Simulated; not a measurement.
# La6As6, r2SCAN: a self-consistent calculation at fixed positions

Program: an electronic-structure code (development build), plane waves with its own PAW datasets. The cell is a slab in vacuum. It was generated, and needn't be a real material.

## Input

Lengths are in Å, energies in eV and positions fractional. Keys for the starting density, mixing and convergence are left out.

```yaml
crystal:
  lattice:
    - [4.279175, 0.0, 0.0]
    - [2.136847, -3.71416, 0.0]
    - [0.0, 0.0, 31.571512]
  atoms:
    - { symbol: La, position: [0.230776, 0.252886, 0.081862] }
    - { symbol: La, position: [0.576515, 0.592011, 0.196981] }
    - { symbol: La, position: [0.923435, 0.910805, 0.306271] }
    - { symbol: La, position: [0.192351, 0.257379, 0.411494] }
    - { symbol: La, position: [0.542805, 0.641146, 0.525525] }
    - { symbol: La, position: [0.883743, 0.927538, 0.644596] }
    - { symbol: As, position: [0.571432, 0.572812, 0.024237] }
    - { symbol: As, position: [0.911844, 0.91602, 0.137071] }
    - { symbol: As, position: [0.266758, 0.207252, 0.252996] }
    - { symbol: As, position: [0.557197, 0.622626, 0.354221] }
    - { symbol: As, position: [0.916748, 0.917109, 0.470532] }
    - { symbol: As, position: [0.242663, 0.267848, 0.574796] }
kpoints:
  mp_grid: { grid: [5, 5, 1], shift: [0.5, 0.5, 0.0] }
magnetization:
  spin_polarized: false
scf:
  occupations: { method: fermi_dirac, width: 0.0111 }
  lower_state_search: "off"
hamiltonian:
  pseudopotentials: { kind: paw }
  xc: r2scan
basis:
  ecutwfc: 500
```

## Result

- Free energy: -66791.1835 eV per cell, -5565.9320 eV per atom (its zero depends on the PAW datasets)
- Energy extrapolated to zero smearing: -66791.1803 eV per cell
- Valence electrons: 156
- k-points at the start of the run: 13
- Spin: not polarised

Electrons near each atom are the smooth valence density's integral over a sphere (radii in Å: La 1.40, As 1.40). The spheres may overlap, only waves up to 11 Å⁻¹ are summed, and the values aren't ionic charges.

| Atom | Electrons |
|---|---|
| La 1 | 8.18 |
| La 2 | 8.17 |
| La 3 | 8.28 |
| La 4 | 8.18 |
| La 5 | 8.24 |
| La 6 | 8.05 |
| As 7 | 13.81 |
| As 8 | 14.22 |
| As 9 | 14.31 |
| As 10 | 14.37 |
| As 11 | 14.26 |
| As 12 | 14.20 |

Long-wave Fourier components of the smooth valence density, as its integral over the cell times exp(-iG·r), in electrons:

| h k l | d, Å | Re | Im |
|---|---|---|---|
| 0 0 1 | 31.572 | -30.3 | -57.7 |
| 0 0 2 | 15.786 | 17.1 | -23.5 |
| 0 0 3 | 10.524 | 2.03 | 0.70 |
| 0 0 4 | 7.893 | -0.97 | -18.1 |
| 0 0 5 | 6.314 | 2.89 | -5.25 |
| 0 0 6 | 5.262 | 4.75 | -1.43 |
| 0 0 7 | 4.510 | 4.91 | -6.68 |
| 0 0 8 | 3.946 | 12.3 | -0.85 |
| 0 1 0 | 3.714 | 4.27 | 3.65 |
| 1 0 0 | 3.709 | -0.69 | -2.62 |
| 1 1 0 | 3.707 | -0.68 | -2.82 |
| 0 1 1 | 3.689 | -5.58 | 1.24 |
| 0 1 -1 | 3.689 | -13.9 | 4.52 |
| 1 0 1 | 3.684 | -9.15 | 10.4 |

This state isn't known to be the ground state.
